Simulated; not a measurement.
# NOC2H7, PBE: a self-consistent calculation at fixed positions

Program: an electronic-structure code (development build), plane waves with its own PAW datasets. The system is an isolated atom, molecule or cluster in a periodic box.

## Input

Lengths are in Å, energies in eV and positions fractional. Keys for the starting density, mixing and convergence are left out.

```yaml
crystal:
  lattice:
    - [11.993434, 0.0, 0.0]
    - [0.0, 12.481218, 0.0]
    - [0.0, 0.0, 14.158453]
  atoms:
    - { symbol: "N", position: [0.417495472, 0.536932556, 0.41590401] }
    - { symbol: O, position: [0.532218998, 0.550777565, 0.439639109] }
    - { symbol: C, position: [0.517717054, 0.566821052, 0.531428807] }
    - { symbol: C, position: [0.512477629, 0.457224064, 0.595577767] }
    - { symbol: H, position: [0.42724182, 0.553873989, 0.343791063] }
    - { symbol: H, position: [0.405851217, 0.459044586, 0.417247041] }
    - { symbol: H, position: [0.464075843, 0.610010052, 0.568518498] }
    - { symbol: H, position: [0.594148783, 0.603735616, 0.56230369] }
    - { symbol: H, position: [0.547681515, 0.389989948, 0.545130276] }
    - { symbol: H, position: [0.561561676, 0.455196756, 0.656208937] }
    - { symbol: H, position: [0.425381898, 0.437491861, 0.589949029] }
kpoints:
  mp_grid: { grid: [1, 1, 1], shift: [0.0, 0.0, 0.0] }
magnetization:
  spin_polarized: false
scf:
  occupations: { method: fermi_dirac }
  lower_state_search: "off"
hamiltonian:
  pseudopotentials: { kind: paw }
  xc: pbe
basis:
  ecutwfc: 420
```

## Result

- Free energy: -1561.8287 eV per cell, -141.9844 eV per atom (its zero depends on the PAW datasets)
- Energy extrapolated to zero smearing: -1561.8287 eV per cell
- Valence electrons: 26
- k-points at the start of the run: 1
- Spin: not polarised

Electrons near each atom are the smooth valence density's integral over a sphere (radii in Å: N 1.02, O 0.95, C 1.06, H 0.66). The spheres may overlap, only waves up to 11 Å⁻¹ are summed, and the values aren't ionic charges.

| Atom | Electrons |
|---|---|
| N 1 | 5.48 |
| O 2 | 6.02 |
| C 3 | 5.05 |
| C 4 | 4.50 |
| H 5 | 0.92 |
| H 6 | 1.05 |
| H 7 | 1.02 |
| H 8 | 0.87 |
| H 9 | 0.78 |
| H 10 | 0.93 |
| H 11 | 0.90 |

Long-wave Fourier components of the smooth valence density, as its integral over the cell times exp(-iG·r), in electrons:

| h k l | d, Å | Re | Im |
|---|---|---|---|
| 0 0 1 | 14.159 | -22.3 | -0.57 |
| 0 1 0 | 12.481 | -23.6 | 3.60 |
| 1 0 0 | 11.993 | -23.8 | -0.87 |
| 0 1 1 | 9.363 | 22.0 | -2.63 |
| 0 1 -1 | 9.363 | 18.4 | -4.20 |
| 1 0 1 | 9.151 | 18.6 | 0.82 |
| 1 0 -1 | 9.151 | 22.2 | 0.32 |
| 1 1 0 | 8.648 | 21.6 | -2.31 |
| 1 -1 0 | 8.648 | 21.5 | 4.22 |
| 1 1 1 | 7.380 | -18.4 | 1.78 |
| 1 1 -1 | 7.380 | -18.5 | 3.12 |
| 1 -1 1 | 7.380 | -15.2 | -4.03 |
| 1 -1 -1 | 7.380 | -21.8 | -3.52 |
| 0 0 2 | 7.079 | 13.3 | 1.27 |

This state isn't known to be the ground state.
